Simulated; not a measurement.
# K, PBE0: a self-consistent calculation at fixed positions

Program: an electronic-structure code (development build), plane waves with its own PAW datasets. The system is an isolated atom, molecule or cluster in a periodic box.

## Input

Lengths are in Å, energies in eV and positions fractional. Keys for the starting density, mixing and convergence are left out.

```yaml
crystal:
  lattice:
    - [10.239589, 0.0, 0.0]
    - [0.0, 10.070636, 0.0]
    - [0.0, 0.0, 10.07373]
  atoms:
    - { symbol: K, position: [0.5, 0.5, 0.5], spin: 1.0 }
kpoints:
  mp_grid: { grid: [1, 1, 1], shift: [0, 0, 0] }
magnetization:
  spin_polarized: true
scf:
  occupations: { method: fermi_dirac }
hamiltonian:
  pseudopotentials: { kind: paw }
  xc: pbe0
basis:
  ecutwfc: 420
```

## Result

- Free energy: -1538.1251 eV per cell, -1538.1251 eV per atom (its zero depends on the PAW datasets)
- Energy extrapolated to zero smearing: -1538.1250 eV per cell
- Valence electrons: 9
- k-points at the start of the run: 1
- Spin: collinear
- Total spin moment of the cell: about 1.0 μB

Electrons near each atom are the smooth valence density's integral over a sphere (radii in Å: K 1.40). The spheres may overlap, only waves up to 11 Å⁻¹ are summed, and the values aren't ionic charges. The spin moments are the program's own, from other spheres that don't overlap.

| Atom | Electrons | Spin moment, μB |
|---|---|---|
| K 1 | 7.79 | 0.92 |

Long-wave Fourier components of the smooth valence density, as its integral over the cell times exp(-iG·r), in electrons:

| h k l | d, Å | Re | Im |
|---|---|---|---|
| 1 0 0 | 10.240 | -8.26 | 0.00 |
| 0 0 1 | 10.074 | -8.23 | 0.00 |
| 0 1 0 | 10.071 | -8.23 | 0.00 |
| 1 0 1 | 7.181 | 7.70 | 0.00 |
| 1 0 -1 | 7.181 | 7.70 | 0.00 |
| 1 1 0 | 7.180 | 7.70 | 0.00 |
| 1 -1 0 | 7.180 | 7.70 | 0.00 |
| 0 1 1 | 7.122 | 7.68 | 0.00 |
| 0 1 -1 | 7.122 | 7.68 | 0.00 |
| 1 1 1 | 5.847 | -7.25 | 0.00 |
| 1 1 -1 | 5.847 | -7.25 | 0.00 |
| 1 -1 1 | 5.847 | -7.25 | 0.00 |
| 1 -1 -1 | 5.847 | -7.25 | 0.00 |
| 2 0 0 | 5.120 | 6.93 | 0.00 |

This state isn't known to be the ground state.
